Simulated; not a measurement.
# HfPb3, r2SCAN: a self-consistent calculation at fixed positions

Program: an electronic-structure code (development build), plane waves with its own PAW datasets. The cell is a known structure type with other elements put in, at an estimated volume. It was generated, and needn't be a real material.

## Input

Lengths are in Å, energies in eV and positions fractional. Keys for the starting density, mixing and convergence are left out.

```yaml
crystal:
  lattice:
    - [4.881032, 0.0, 0.0]
    - [0.0, 4.881032, 0.0]
    - [0.0, 0.0, 4.881032]
  atoms:
    - { symbol: Hf, position: [0.0, 0.0, 0.0] }
    - { symbol: Pb, position: [0.0, 0.5, 0.5] }
    - { symbol: Pb, position: [0.5, 0.0, 0.5] }
    - { symbol: Pb, position: [0.5, 0.5, 0.0] }
kpoints:
  mp_grid: { grid: [4, 4, 4], shift: [0.5, 0.5, 0.5] }
magnetization:
  spin_polarized: false
scf:
  occupations: { method: fermi_dirac }
  lower_state_search: "off"
hamiltonian:
  pseudopotentials: { kind: paw }
  xc: r2scan
basis:
  ecutwfc: 500
```

## Result

- Free energy: -51494.6224 eV per cell, -12873.6556 eV per atom (its zero depends on the PAW datasets)
- Energy extrapolated to zero smearing: -51494.5957 eV per cell
- Valence electrons: 68
- k-points at the start of the run: 4
- Spin: not polarised

Electrons near each atom are the smooth valence density's integral over a sphere (radii in Å: Hf 1.40, Pb 1.40). The spheres may overlap, only waves up to 11 Å⁻¹ are summed, and the values aren't ionic charges.

| Atom | Electrons |
|---|---|
| Hf 1 | 23.60 |
| Pb 2 | 12.02 |
| Pb 3 | 12.02 |
| Pb 4 | 12.02 |

Long-wave Fourier components of the smooth valence density, as its integral over the cell times exp(-iG·r), in electrons:

| h k l | d, Å | Re | Im |
|---|---|---|---|
| 0 0 1 | 4.881 | 11.0 | 0.00 |
| 0 1 0 | 4.881 | 11.0 | 0.00 |
| 1 0 0 | 4.881 | 11.0 | 0.00 |
| 0 1 1 | 3.451 | 10.1 | 0.00 |
| 0 1 -1 | 3.451 | 10.1 | 0.00 |
| 1 0 1 | 3.451 | 10.1 | 0.00 |
| 1 0 -1 | 3.451 | 10.1 | 0.00 |
| 1 1 0 | 3.451 | 10.1 | 0.00 |
| 1 -1 0 | 3.451 | 10.1 | 0.00 |
| 1 1 1 | 2.818 | 37.5 | 0.00 |
| 1 1 -1 | 2.818 | 37.5 | 0.00 |
| 1 -1 1 | 2.818 | 37.5 | 0.00 |
| 1 -1 -1 | 2.818 | 37.5 | 0.00 |
| 0 0 2 | 2.441 | 32.2 | 0.00 |

This state isn't known to be the ground state.
